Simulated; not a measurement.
# SiH4, r2SCAN: a self-consistent calculation at fixed positions

Program: an electronic-structure code (development build), plane waves with its own PAW datasets. The system is an isolated atom, molecule or cluster in a periodic box.

## Input

Lengths are in Å, energies in eV and positions fractional. Keys for the starting density, mixing and convergence are left out.

```yaml
crystal:
  lattice:
    - [10.44589, 0.0, 0.0]
    - [0.0, 10.321209, 0.0]
    - [0.0, 0.0, 10.408164]
  atoms:
    - { symbol: Si, position: [0.485365062, 0.523633267, 0.474692611] }
    - { symbol: H, position: [0.602402369, 0.597599356, 0.486970283] }
    - { symbol: H, position: [0.512811922, 0.402400644, 0.421901371] }
    - { symbol: H, position: [0.397597631, 0.59140045, 0.399038795] }
    - { symbol: H, position: [0.434934157, 0.507276034, 0.600961205] }
kpoints:
  mp_grid: { grid: [1, 1, 1], shift: [0.0, 0.0, 0.0] }
magnetization:
  spin_polarized: false
scf:
  occupations: { method: gaussian, width: 0.0114 }
  lower_state_search: "off"
hamiltonian:
  pseudopotentials: { kind: paw }
  xc: r2scan
basis:
  ecutwfc: 500
```

## Result

- Free energy: -702.5921 eV per cell, -140.5184 eV per atom (its zero depends on the PAW datasets)
- Energy extrapolated to zero smearing: -702.5921 eV per cell
- Valence electrons: 8
- k-points at the start of the run: 1
- Spin: not polarised

Electrons near each atom are the smooth valence density's integral over a sphere (radii in Å: Si 1.40, H 0.66). The spheres may overlap, only waves up to 11 Å⁻¹ are summed, and the values aren't ionic charges.

| Atom | Electrons |
|---|---|
| Si 1 | 4.31 |
| H 2 | 0.75 |
| H 3 | 0.78 |
| H 4 | 0.78 |
| H 5 | 0.77 |

Long-wave Fourier components of the smooth valence density, as its integral over the cell times exp(-iG·r), in electrons:

| h k l | d, Å | Re | Im |
|---|---|---|---|
| 1 0 0 | 10.446 | -6.98 | -0.63 |
| 0 0 1 | 10.408 | -6.93 | -1.10 |
| 0 1 0 | 10.321 | -6.90 | 1.11 |
| 1 0 1 | 7.373 | 5.97 | 1.34 |
| 1 0 -1 | 7.373 | 6.12 | -0.54 |
| 1 1 0 | 7.342 | 6.12 | -0.19 |
| 1 -1 0 | 7.342 | 5.96 | 1.43 |
| 0 1 1 | 7.329 | 6.11 | -0.16 |
| 0 1 -1 | 7.329 | 5.84 | -1.81 |
| 1 1 1 | 6.000 | -5.27 | -0.57 |
| 1 1 -1 | 6.000 | -5.20 | 1.19 |
| 1 -1 1 | 6.000 | -5.13 | -1.66 |
| 1 -1 -1 | 6.000 | -5.31 | -0.62 |
| 2 0 0 | 5.223 | 4.54 | 0.99 |

This state isn't known to be the ground state.
